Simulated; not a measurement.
# BaS, PBE: a self-consistent calculation at fixed positions

Program: an electronic-structure code (development build), plane waves with its own PAW datasets. The cell matches entry 9008600 of the Crystallography Open Database, at 1.019 times its volume per atom.

## Input

Lengths are in Å, energies in eV and positions fractional. Keys for the starting density, mixing and convergence are left out.

```yaml
crystal:
  lattice:
    - [0.0, 3.213839, 3.213839]
    - [3.213839, 0.0, 3.213839]
    - [3.213839, 3.213839, 0.0]
  atoms:
    - { symbol: Ba, position: [0.0, 0.0, 0.0] }
    - { symbol: S, position: [0.5, 0.5, 0.5] }
kpoints:
  mp_grid: { grid: [5, 5, 5], shift: [0.0, 0.0, 0.0] }
magnetization:
  spin_polarized: false
scf:
  occupations: { method: fermi_dirac }
  lower_state_search: "off"
hamiltonian:
  pseudopotentials: { kind: paw }
  xc: pbe
basis:
  ecutwfc: 420
```

## Result

- Free energy: -6855.8635 eV per cell, -3427.9317 eV per atom (its zero depends on the PAW datasets)
- Energy extrapolated to zero smearing: -6855.8635 eV per cell
- Valence electrons: 16
- k-points at the start of the run: 10
- Spin: not polarised

Electrons near each atom are the smooth valence density's integral over a sphere (radii in Å: Ba 1.40, S 1.32). The spheres may overlap, only waves up to 11 Å⁻¹ are summed, and the values aren't ionic charges.

| Atom | Electrons |
|---|---|
| Ba 1 | 7.35 |
| S 2 | 5.31 |

Long-wave Fourier components of the smooth valence density, as its integral over the cell times exp(-iG·r), in electrons:

| h k l | d, Å | Re | Im |
|---|---|---|---|
| 0 1 0 | 3.711 | 1.07 | 0.00 |
| 1 0 0 | 3.711 | 1.07 | 0.00 |
| 1 1 1 | 3.711 | 1.07 | 0.00 |
| 0 0 1 | 3.711 | 1.07 | 0.00 |
| 0 1 1 | 3.214 | 6.94 | 0.00 |
| 1 0 1 | 3.214 | 6.94 | 0.00 |
| 1 1 0 | 3.214 | 6.94 | 0.00 |
| 0 1 -1 | 2.272 | 2.98 | 0.00 |
| 1 0 -1 | 2.272 | 2.98 | 0.00 |
| 1 2 1 | 2.272 | 2.98 | 0.00 |
| 1 -1 0 | 2.272 | 2.98 | 0.00 |
| 2 1 1 | 2.272 | 2.98 | 0.00 |
| 1 1 2 | 2.272 | 2.98 | 0.00 |
| 0 1 2 | 1.938 | 0.22 | 0.00 |

This state isn't known to be the ground state.
